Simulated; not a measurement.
# Si2Y2Pt2, PBE: a self-consistent calculation at fixed positions

Program: an electronic-structure code (development build), plane waves with its own PAW datasets. The cell is a known structure type with other elements put in, then strained and with its atoms displaced. It was generated, and needn't be a real material.

## Input

Lengths are in Å, energies in eV and positions fractional. Keys for the starting density, mixing and convergence are left out.

```yaml
crystal:
  lattice:
    - [4.131538, 0.019402, 0.022734]
    - [-2.048966, 3.527478, -0.020599]
    - [0.040006, -0.018761, 7.229336]
  atoms:
    - { symbol: Si, position: [0.351268, 0.688306, 0.771815] }
    - { symbol: Si, position: [0.659018, 0.321641, 0.27207] }
    - { symbol: "Y", position: [0.013928, 0.00516, 0.000338] }
    - { symbol: "Y", position: [0.982517, 0.00997, 0.505243] }
    - { symbol: Pt, position: [0.337921, 0.669194, 0.237549] }
    - { symbol: Pt, position: [0.656407, 0.327369, 0.738501] }
kpoints:
  mp_grid: { grid: [5, 5, 3], shift: [0.5, 0.5, 0.5] }
magnetization:
  spin_polarized: false
scf:
  occupations: { method: fermi_dirac }
  lower_state_search: "off"
hamiltonian:
  pseudopotentials: { kind: paw }
  xc: pbe
basis:
  ecutwfc: 420
```

## Result

- Free energy: -34021.1669 eV per cell, -5670.1945 eV per atom (its zero depends on the PAW datasets)
- Energy extrapolated to zero smearing: -34021.0998 eV per cell
- Valence electrons: 66
- k-points at the start of the run: 38
- Spin: not polarised

Electrons near each atom are the smooth valence density's integral over a sphere (radii in Å: Si 1.40, Y 1.40, Pt 1.40). The spheres may overlap, only waves up to 11 Å⁻¹ are summed, and the values aren't ionic charges.

| Atom | Electrons |
|---|---|
| Si 1 | 3.93 |
| Si 2 | 3.87 |
| Y 3 | 9.05 |
| Y 4 | 9.05 |
| Pt 5 | 17.36 |
| Pt 6 | 17.39 |

Long-wave Fourier components of the smooth valence density, as its integral over the cell times exp(-iG·r), in electrons:

| h k l | d, Å | Re | Im |
|---|---|---|---|
| 0 0 1 | 7.229 | 0.10 | 0.30 |
| 0 0 2 | 3.615 | -15.4 | -3.27 |
| 1 0 0 | 3.582 | -2.83 | -0.04 |
| 1 -1 0 | 3.553 | -1.27 | 0.66 |
| 0 1 0 | 3.537 | -0.63 | -0.69 |
| 1 0 1 | 3.219 | -17.3 | -3.17 |
| 1 -1 1 | 3.204 | 17.9 | 0.87 |
| 1 0 -1 | 3.201 | 17.2 | -2.64 |
| 0 1 -1 | 3.184 | -17.8 | 1.56 |
| 1 -1 -1 | 3.173 | -17.7 | 0.24 |
| 0 1 1 | 3.171 | 17.7 | 2.49 |
| 1 0 2 | 2.553 | 18.8 | 1.21 |
| 1 -1 2 | 2.549 | 17.8 | 1.37 |
| 1 0 -2 | 2.536 | 18.8 | -0.74 |

This state isn't known to be the ground state.
